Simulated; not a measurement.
# OBi, PBE: a self-consistent calculation at fixed positions

Program: an electronic-structure code (development build), plane waves with its own PAW datasets. The system is an isolated atom, molecule or cluster in a periodic box.

## Input

Lengths are in Å, energies in eV and positions fractional. Keys for the starting density, mixing and convergence are left out.

```yaml
crystal:
  lattice:
    - [9.966695, 0.0, 0.0]
    - [0.0, 9.39951, 0.0]
    - [0.0, 0.0, 5.634037]
  atoms:
    - { symbol: O, position: [0.252825, 0.530608, 0.532595] }
    - { symbol: Bi, position: [0.98161, 0.644651, 0.482451] }
kpoints:
  mp_grid: { grid: [1, 1, 1], shift: [0.0, 0.0, 0.0] }
magnetization:
  spin_polarized: false
scf:
  occupations: { method: fermi_dirac }
  lower_state_search: "off"
hamiltonian:
  pseudopotentials: { kind: paw }
  xc: pbe
basis:
  ecutwfc: 420
```

## Result

- Free energy: -12956.3689 eV per cell, -6478.1845 eV per atom (its zero depends on the PAW datasets)
- Energy extrapolated to zero smearing: -12956.2504 eV per cell
- Valence electrons: 21
- k-points at the start of the run: 1
- Spin: not polarised

Electrons near each atom are the smooth valence density's integral over a sphere (radii in Å: O 0.95, Bi 1.40). The spheres may overlap, only waves up to 11 Å⁻¹ are summed, and the values aren't ionic charges.

| Atom | Electrons |
|---|---|
| O 1 | 5.16 |
| Bi 2 | 12.53 |

Long-wave Fourier components of the smooth valence density, as its integral over the cell times exp(-iG·r), in electrons:

| h k l | d, Å | Re | Im |
|---|---|---|---|
| 1 0 0 | 9.967 | 13.5 | -4.62 |
| 0 1 0 | 9.399 | -14.3 | 11.8 |
| 1 1 0 | 6.838 | -7.63 | 14.8 |
| 1 -1 0 | 6.838 | -7.67 | -5.01 |
| 0 0 1 | 5.634 | -17.5 | -0.16 |
| 2 0 0 | 4.983 | 5.52 | 2.75 |
| 1 0 1 | 4.905 | -9.86 | 2.82 |
| 1 0 -1 | 4.905 | -12.4 | 5.31 |
| 0 1 1 | 4.832 | 12.8 | -10.1 |
| 0 1 -1 | 4.832 | 11.3 | -9.49 |
| 0 2 0 | 4.700 | 2.32 | -12.6 |
| 2 1 0 | 4.403 | -3.10 | 5.49 |
| 2 -1 0 | 4.403 | 0.83 | -8.80 |
| 1 1 1 | 4.348 | 6.10 | -11.5 |

This state isn't known to be the ground state.
